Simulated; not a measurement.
# Se8Li2Sc3Na, a composed functional: a self-consistent calculation at fixed positions

Program: an electronic-structure code (development build), plane waves with its own PAW datasets. The cell is a known structure type with other elements put in, then strained and with its atoms displaced. It was generated, and needn't be a real material.

## Input

Lengths are in Å, energies in eV and positions fractional. Keys for the starting density, mixing and convergence are left out.

```yaml
crystal:
  lattice:
    - [7.934121, -0.032277, 0.055127]
    - [-3.995014, 6.852619, -0.109109]
    - [0.04443, -0.07589, 6.557259]
  atoms:
    - { symbol: Se, position: [0.332635, 0.676854, 0.795647] }
    - { symbol: Se, position: [0.668802, 0.355761, 0.272315] }
    - { symbol: Se, position: [0.663435, 0.80654, 0.279633] }
    - { symbol: Se, position: [0.253265, 0.885632, 0.272482] }
    - { symbol: Se, position: [0.144505, 0.361672, 0.26219] }
    - { symbol: Se, position: [0.819083, 0.648231, 0.779297] }
    - { symbol: Se, position: [0.835183, 0.178059, 0.763037] }
    - { symbol: Se, position: [0.360616, 0.192934, 0.730504] }
    - { symbol: Li, position: [0.290225, 0.64502, 0.423998] }
    - { symbol: Li, position: [0.632068, 0.291831, 0.613627] }
    - { symbol: Sc, position: [0.500624, 0.015817, 0.008192] }
    - { symbol: Sc, position: [0.045592, 0.549666, 0.995631] }
    - { symbol: Sc, position: [0.474288, 0.505804, 0.030251] }
    - { symbol: Na, position: [0.976485, 0.009779, 0.562318] }
kpoints:
  mp_grid: { grid: [3, 3, 3], shift: [0.0, 0.0, 0.0] }
magnetization:
  spin_polarized: false
scf:
  occupations: { method: fermi_dirac }
  lower_state_search: "off"
hamiltonian:
  pseudopotentials: { kind: paw }
  xc: { exchange: { pbe: 0.21, rpbe: 0.79 }, correlation: pbesol }
basis:
  ecutwfc: 420
```

## Result

- Free energy: -52185.3956 eV per cell, -3727.5283 eV per atom (its zero depends on the PAW datasets)
- Energy extrapolated to zero smearing: -52185.2006 eV per cell
- Valence electrons: 176
- k-points at the start of the run: 14
- Spin: not polarised

Electrons near each atom are the smooth valence density's integral over a sphere (radii in Å: Se 1.40, Li 1.40, Sc 1.40, Na 1.40). The spheres may overlap, only waves up to 11 Å⁻¹ are summed, and the values aren't ionic charges.

| Atom | Electrons |
|---|---|
| Se 1 | 15.22 |
| Se 2 | 14.90 |
| Se 3 | 14.86 |
| Se 4 | 15.04 |
| Se 5 | 15.03 |
| Se 6 | 14.90 |
| Se 7 | 14.96 |
| Se 8 | 15.01 |
| Li 9 | 3.22 |
| Li 10 | 3.56 |
| Sc 11 | 9.51 |
| Sc 12 | 9.56 |
| Sc 13 | 9.44 |
| Na 14 | 8.38 |

Long-wave Fourier components of the smooth valence density, as its integral over the cell times exp(-iG·r), in electrons:

| h k l | d, Å | Re | Im |
|---|---|---|---|
| 1 -1 0 | 6.885 | -10.0 | 2.58 |
| 1 0 0 | 6.838 | -13.1 | -2.56 |
| 0 1 0 | 6.835 | -9.23 | -0.08 |
| 0 0 1 | 6.555 | 14.6 | 1.25 |
| 1 -1 1 | 4.805 | -11.0 | 5.39 |
| 0 1 -1 | 4.787 | -22.3 | 3.91 |
| 1 0 -1 | 4.732 | -5.37 | -11.1 |
| 1 0 1 | 4.732 | -17.2 | 3.18 |
| 1 -1 -1 | 4.693 | -20.0 | -0.25 |
| 0 1 1 | 4.677 | -11.5 | 10.5 |
| 2 -1 0 | 3.967 | 6.45 | 24.6 |
| 1 -2 0 | 3.965 | 4.09 | -3.69 |
| 1 1 0 | 3.938 | 1.41 | -5.24 |
| 2 -2 0 | 3.443 | -19.3 | 1.60 |

This state isn't known to be the ground state.
